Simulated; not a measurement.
# Rb2Se3S4, PBE: a self-consistent calculation at fixed positions

Program: an electronic-structure code (development build), plane waves with its own PAW datasets. The cell is a known structure type with other elements put in, at an estimated volume. It was generated, and needn't be a real material.

## Input

Lengths are in Å, energies in eV and positions fractional. Keys for the starting density, mixing and convergence are left out.

```yaml
crystal:
  lattice:
    - [-3.316265, 5.625714, 0.0]
    - [3.316265, 0.0, 6.902398]
    - [3.316265, 5.625714, 0.0]
  atoms:
    - { symbol: Rb, position: [0.343, 0.686, 0.657] }
    - { symbol: Rb, position: [0.657, 0.314, 0.343] }
    - { symbol: Se, position: [0.0, 0.0, 0.0] }
    - { symbol: S, position: [0.29, 0.24, 0.05] }
    - { symbol: S, position: [0.95, 0.24, 0.71] }
    - { symbol: S, position: [0.71, 0.76, 0.95] }
    - { symbol: S, position: [0.05, 0.76, 0.29] }
    - { symbol: Se, position: [0.0, 0.0, 0.5] }
    - { symbol: Se, position: [0.5, 0.0, 0.0] }
kpoints:
  mp_grid: { grid: [4, 3, 4], shift: [0.5, 0.5, 0.5] }
magnetization:
  spin_polarized: false
scf:
  occupations: { method: fermi_dirac }
  lower_state_search: "off"
hamiltonian:
  pseudopotentials: { kind: paw }
  xc: pbe
basis:
  ecutwfc: 420
```

## Result

- Free energy: -26552.7369 eV per cell, -2950.3041 eV per atom (its zero depends on the PAW datasets)
- Energy extrapolated to zero smearing: -26552.7363 eV per cell
- Valence electrons: 90
- k-points at the start of the run: 16
- Spin: not polarised

Electrons near each atom are the smooth valence density's integral over a sphere (radii in Å: Rb 1.40, Se 1.40, S 1.32). The spheres may overlap, only waves up to 11 Å⁻¹ are summed, and the values aren't ionic charges.

| Atom | Electrons |
|---|---|
| Rb 1 | 7.43 |
| Rb 2 | 7.43 |
| Se 3 | 14.90 |
| S 4 | 5.24 |
| S 5 | 5.24 |
| S 6 | 5.24 |
| S 7 | 5.24 |
| Se 8 | 14.92 |
| Se 9 | 14.92 |

Long-wave Fourier components of the smooth valence density, as its integral over the cell times exp(-iG·r), in electrons:

| h k l | d, Å | Re | Im |
|---|---|---|---|
| 0 1 0 | 6.902 | 39.5 | 0.00 |
| 1 0 1 | 5.626 | -10.7 | 0.00 |
| 0 0 1 | 5.279 | 13.0 | 0.00 |
| 0 1 1 | 5.279 | 13.0 | 0.00 |
| 1 0 0 | 5.279 | 13.0 | 0.00 |
| 1 -1 0 | 5.279 | 13.0 | 0.00 |
| 1 1 1 | 4.361 | -18.0 | 0.00 |
| 1 -1 1 | 4.361 | -18.0 | 0.00 |
| 0 1 -1 | 3.584 | 17.6 | 0.00 |
| 0 2 1 | 3.584 | 17.6 | 0.00 |
| 1 1 0 | 3.584 | 17.6 | 0.00 |
| 1 -2 0 | 3.584 | 17.6 | 0.00 |
| 0 2 0 | 3.451 | 15.9 | 0.00 |
| 1 -1 -1 | 3.316 | 9.85 | 0.00 |

This state isn't known to be the ground state.
